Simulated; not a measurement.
# Be4Co3, PBE: a self-consistent calculation at fixed positions

Program: an electronic-structure code (development build), plane waves with its own PAW datasets. The cell is a crystal's, with a point defect. It was generated, and needn't be a real material.

## Input

Lengths are in Å, energies in eV and positions fractional. Keys for the starting density, mixing and convergence are left out.

```yaml
crystal:
  lattice:
    - [5.236813, 2.561067, -0.154116]
    - [-0.020142, 5.162418, 0.008845]
    - [-0.079269, 0.004423, 2.5939]
  atoms:
    - { symbol: Be, position: [0.998016, 0.012923, 0.012507] }
    - { symbol: Be, position: [0.99822, 0.50541, 0.082347] }
    - { symbol: Be, position: [0.493695, 0.270103, 0.094448] }
    - { symbol: Be, position: [0.521391, 0.800469, 0.000641] }
    - { symbol: Co, position: [0.209606, 0.125545, 0.506032] }
    - { symbol: Co, position: [0.264954, 0.641138, 0.611424] }
    - { symbol: Co, position: [0.720357, 0.894663, 0.588797] }
kpoints:
  mp_grid: { grid: [4, 4, 7], shift: [0.0, 0.0, 0.0] }
magnetization:
  spin_polarized: false
scf:
  occupations: { method: methfessel_paxton, width: 0.0127 }
  lower_state_search: "off"
hamiltonian:
  pseudopotentials: { kind: paw }
  xc: pbe
basis:
  ecutwfc: 420
```

## Result

- Free energy: -15748.8735 eV per cell, -2249.8391 eV per atom (its zero depends on the PAW datasets)
- Energy extrapolated to zero smearing: -15748.8735 eV per cell
- Valence electrons: 59
- k-points at the start of the run: 58
- Spin: not polarised

Electrons near each atom are the smooth valence density's integral over a sphere (radii in Å: Be 1.31, Co 1.39). The spheres may overlap, only waves up to 11 Å⁻¹ are summed, and the values aren't ionic charges.

| Atom | Electrons |
|---|---|
| Be 1 | 2.59 |
| Be 2 | 2.23 |
| Be 3 | 2.25 |
| Be 4 | 2.99 |
| Co 5 | 17.26 |
| Co 6 | 17.02 |
| Co 7 | 17.27 |

Long-wave Fourier components of the smooth valence density, as its integral over the cell times exp(-iG·r), in electrons:

| h k l | d, Å | Re | Im |
|---|---|---|---|
| 1 0 0 | 5.239 | -0.42 | -14.8 |
| 0 1 0 | 4.645 | 13.1 | 10.0 |
| 1 1 0 | 4.617 | -6.83 | 5.34 |
| 1 -1 0 | 2.903 | 7.58 | 13.6 |
| 2 1 0 | 2.883 | -11.9 | -18.3 |
| 2 0 0 | 2.620 | -31.0 | -7.95 |
| 0 0 1 | 2.590 | -28.9 | 13.7 |
| 1 2 0 | 2.581 | -32.5 | 0.76 |
| 1 0 -1 | 2.380 | -1.92 | 11.4 |
| 0 2 0 | 2.322 | 0.48 | -10.6 |
| 2 2 0 | 2.308 | 0.36 | 8.75 |
| 0 1 1 | 2.291 | -18.0 | -3.73 |
| 1 1 -1 | 2.283 | 12.3 | -2.67 |
| 1 0 1 | 2.268 | 1.37 | 7.75 |

This state isn't known to be the ground state.
